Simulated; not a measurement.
# Na2O8V2Ca2, r2SCAN: a self-consistent calculation at fixed positions

Program: an electronic-structure code (development build), plane waves with its own PAW datasets. The cell is a slab in vacuum. It was generated, and needn't be a real material.

## Input

Lengths are in Å, energies in eV and positions fractional. Keys for the starting density, mixing and convergence are left out.

```yaml
crystal:
  lattice:
    - [5.672444, 0.0, 0.0]
    - [0.049715, 7.39121, 0.0]
    - [0.0, 0.0, 20.55566686]
  atoms:
    - { symbol: Na, position: [0.307617, 0.992536, 0.49895186] }
    - { symbol: Na, position: [0.306567, 0.496972, 0.49984602] }
    - { symbol: O, position: [0.652107, 0.440753, 0.43772602] }
    - { symbol: O, position: [0.947077, 0.927971, 0.55942442] }
    - { symbol: O, position: [0.949522, 0.550996, 0.56172279] }
    - { symbol: O, position: [0.650111, 0.063417, 0.43571286] }
    - { symbol: O, position: [0.535707, 0.740862, 0.54997282] }
    - { symbol: O, position: [0.061009, 0.249151, 0.44825812] }
    - { symbol: O, position: [0.38705, 0.236206, 0.57725673] }
    - { symbol: O, position: [0.212924, 0.747662, 0.41998732] }
    - { symbol: V, position: [0.81194, 0.738766, 0.58648873] }
    - { symbol: V, position: [0.789357, 0.248566, 0.41351128] }
    - { symbol: Ca, position: [0.765854, 0.739852, 0.41753759] }
    - { symbol: Ca, position: [0.84233, 0.236076, 0.57960235] }
kpoints:
  mp_grid: { grid: [3, 3, 1], shift: [0.5, 0.5, 0.0] }
magnetization:
  spin_polarized: false
scf:
  occupations: { method: fermi_dirac }
  lower_state_search: "off"
hamiltonian:
  pseudopotentials: { kind: paw }
  xc: r2scan
efield:
  axis: 3
  dipole_correction: true
basis:
  ecutwfc: 500
```

## Result

- Free energy: -17007.6474 eV per cell, -1214.8320 eV per atom (its zero depends on the PAW datasets)
- Energy extrapolated to zero smearing: -17007.4376 eV per cell
- Valence electrons: 112
- k-points at the start of the run: 5
- Spin: not polarised

Electrons near each atom are the smooth valence density's integral over a sphere (radii in Å: Na 1.40, O 0.95, V 1.40, Ca 1.40). The spheres may overlap, only waves up to 11 Å⁻¹ are summed, and the values aren't ionic charges.

| Atom | Electrons |
|---|---|
| Na 1 | 8.30 |
| Na 2 | 8.29 |
| O 3 | 5.72 |
| O 4 | 5.71 |
| O 5 | 5.73 |
| O 6 | 5.74 |
| O 7 | 5.63 |
| O 8 | 5.65 |
| O 9 | 5.42 |
| O 10 | 5.42 |
| V 11 | 14.09 |
| V 12 | 14.31 |
| Ca 13 | 8.27 |
| Ca 14 | 8.27 |

Long-wave Fourier components of the smooth valence density, as its integral over the cell times exp(-iG·r), in electrons:

| h k l | d, Å | Re | Im |
|---|---|---|---|
| 0 0 1 | 20.556 | -101 | -0.56 |
| 0 0 2 | 10.278 | 71.7 | 0.81 |
| 0 1 0 | 7.391 | -0.74 | 0.25 |
| 0 1 1 | 6.955 | -4.22 | -0.11 |
| 0 1 -1 | 6.955 | 5.55 | -0.23 |
| 0 0 3 | 6.852 | -33.0 | -0.58 |
| 0 1 2 | 6.001 | 8.42 | -0.10 |
| 0 1 -2 | 6.001 | -9.33 | 0.11 |
| 1 0 0 | 5.672 | 6.92 | 22.1 |
| 1 0 1 | 5.468 | -4.34 | -14.8 |
| 1 0 -1 | 5.468 | -6.46 | -20.3 |
| 0 0 4 | 5.139 | -4.20 | -0.09 |
| 0 1 3 | 5.025 | -11.2 | 0.25 |
| 0 1 -3 | 5.025 | 11.5 | -0.01 |

This state isn't known to be the ground state.
